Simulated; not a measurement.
# Ni4Mo, PBE: a self-consistent calculation at fixed positions

Program: an electronic-structure code (development build), plane waves with its own PAW datasets. The cell is a known structure type with other elements put in, then strained and with its atoms displaced. It was generated, and needn't be a real material.

## Input

Lengths are in Å, energies in eV and positions fractional. Keys for the starting density, mixing and convergence are left out.

```yaml
crystal:
  lattice:
    - [-0.012411, 0.001804, 3.556396]
    - [2.877609, -2.917242, 1.766736]
    - [2.87606, 2.903282, -1.786751]
  atoms:
    - { symbol: Ni, position: [0.388487, 0.79415, 0.597398] }
    - { symbol: Ni, position: [0.207419, 0.397198, 0.781124] }
    - { symbol: Ni, position: [0.706017, 0.140934, 0.459827] }
    - { symbol: Ni, position: [0.781774, 0.616076, 0.21226] }
    - { symbol: Mo, position: [0.962295, 0.019173, 0.002761] }
kpoints:
  mp_grid: { grid: [6, 5, 5], shift: [0.0, 0.0, 0.0] }
magnetization:
  spin_polarized: false
scf:
  occupations: { method: fermi_dirac }
  lower_state_search: "off"
hamiltonian:
  pseudopotentials: { kind: paw }
  xc: pbe
basis:
  ecutwfc: 420
```

## Result

- Free energy: -28314.4680 eV per cell, -5662.8936 eV per atom (its zero depends on the PAW datasets)
- Energy extrapolated to zero smearing: -28314.3743 eV per cell
- Valence electrons: 86
- k-points at the start of the run: 76
- Spin: not polarised

Electrons near each atom are the smooth valence density's integral over a sphere (radii in Å: Ni 1.38, Mo 1.40). The spheres may overlap, only waves up to 11 Å⁻¹ are summed, and the values aren't ionic charges.

| Atom | Electrons |
|---|---|
| Ni 1 | 18.10 |
| Ni 2 | 17.97 |
| Ni 3 | 18.25 |
| Ni 4 | 17.94 |
| Mo 5 | 12.90 |

Long-wave Fourier components of the smooth valence density, as the integral over the cell of the density times exp(-iG·r), in electrons:

| h k l | d, Å | Re | Im |
|---|---|---|---|
| 0 1 0 | 4.102 | 0.11 | 2.68 |
| 0 0 1 | 4.083 | -10.9 | 4.96 |
| 1 0 0 | 3.036 | -0.32 | 6.38 |
| 1 0 -1 | 3.035 | -13.3 | 1.19 |
| 1 1 -1 | 3.034 | -2.99 | -1.22 |
| 1 1 0 | 3.016 | -0.65 | -0.18 |
| 0 1 -1 | 2.911 | -14.9 | 0.03 |
| 0 1 1 | 2.877 | -1.76 | -1.75 |
| 1 -1 0 | 2.104 | -5.03 | 12.8 |
| 1 1 -2 | 2.097 | 46.3 | 5.27 |
| 1 -1 -1 | 2.097 | 44.8 | -3.58 |
| 1 2 -1 | 2.096 | -8.39 | -5.88 |
| 1 0 1 | 2.093 | 42.4 | -6.18 |
| 1 0 -2 | 2.091 | -2.68 | 1.75 |

This state isn't known to be the ground state. Spin polarisation was switched off, and a magnetic state may lie much lower.
